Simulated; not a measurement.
# Sr2AgO3, r2SCAN: a self-consistent calculation at fixed positions

Program: an electronic-structure code (development build), plane waves with its own PAW datasets. The cell is a known structure type with other elements put in, at an estimated volume. It was generated, and needn't be a real material.

## Input

Lengths are in Å, energies in eV and positions fractional. Keys for the starting density, mixing and convergence are left out.

```yaml
crystal:
  lattice:
    - [0.0, 0.0, 3.518774]
    - [0.0, -3.949912, 0.0]
    - [6.405482, 1.974956, -1.759387]
  atoms:
    - { symbol: Sr, position: [0.3524, 0.8524, 0.7048] }
    - { symbol: Sr, position: [0.6476, 0.1476, 0.2952] }
    - { symbol: Ag, position: [0.0, 0.5, 0.0] }
    - { symbol: O, position: [0.154, 0.654, 0.308] }
    - { symbol: O, position: [0.846, 0.346, 0.692] }
    - { symbol: O, position: [0.0, 0.0, 0.0] }
kpoints:
  mp_grid: { grid: [5, 5, 3], shift: [0.5, 0.5, 0.0] }
magnetization:
  spin_polarized: false
scf:
  occupations: { method: cold, width: 0.0449 }
  lower_state_search: "off"
hamiltonian:
  pseudopotentials: { kind: paw }
  xc: r2scan
basis:
  ecutwfc: 500
```

## Result

- Free energy: -16424.1439 eV per cell, -2737.3573 eV per atom (its zero depends on the PAW datasets)
- Energy extrapolated to zero smearing: -16424.1435 eV per cell
- Valence electrons: 57
- k-points at the start of the run: 38
- Spin: not polarised

Electrons near each atom are the smooth valence density's integral over a sphere (radii in Å: Sr 1.40, Ag 1.40, O 0.95). The spheres may overlap, only waves up to 11 Å⁻¹ are summed, and the values aren't ionic charges.

| Atom | Electrons |
|---|---|
| Sr 1 | 8.11 |
| Sr 2 | 8.11 |
| Ag 3 | 18.85 |
| O 4 | 5.70 |
| O 5 | 5.70 |
| O 6 | 5.78 |

Long-wave Fourier components of the smooth valence density, as its integral over the cell times exp(-iG·r), in electrons:

| h k l | d, Å | Re | Im |
|---|---|---|---|
| 0 0 1 | 6.405 | 14.2 | 0.00 |
| 0 1 0 | 3.775 | -8.03 | 0.00 |
| 0 1 -1 | 3.775 | -8.03 | 0.00 |
| 1 0 0 | 3.393 | 17.6 | 0.00 |
| 1 0 -1 | 3.393 | 17.6 | 0.00 |
| 0 0 2 | 3.203 | 2.23 | 0.00 |
| 0 1 1 | 2.900 | -7.46 | 0.00 |
| 0 1 -2 | 2.900 | -7.46 | 0.00 |
| 1 0 1 | 2.716 | 15.3 | 0.00 |
| 1 0 -2 | 2.716 | 15.3 | 0.00 |
| 1 1 -1 | 2.627 | -23.3 | 0.00 |
| 1 -1 0 | 2.627 | -23.3 | 0.00 |
| 1 1 0 | 2.431 | -1.91 | 0.00 |
| 1 1 -2 | 2.431 | -1.91 | 0.00 |

This state isn't known to be the ground state.
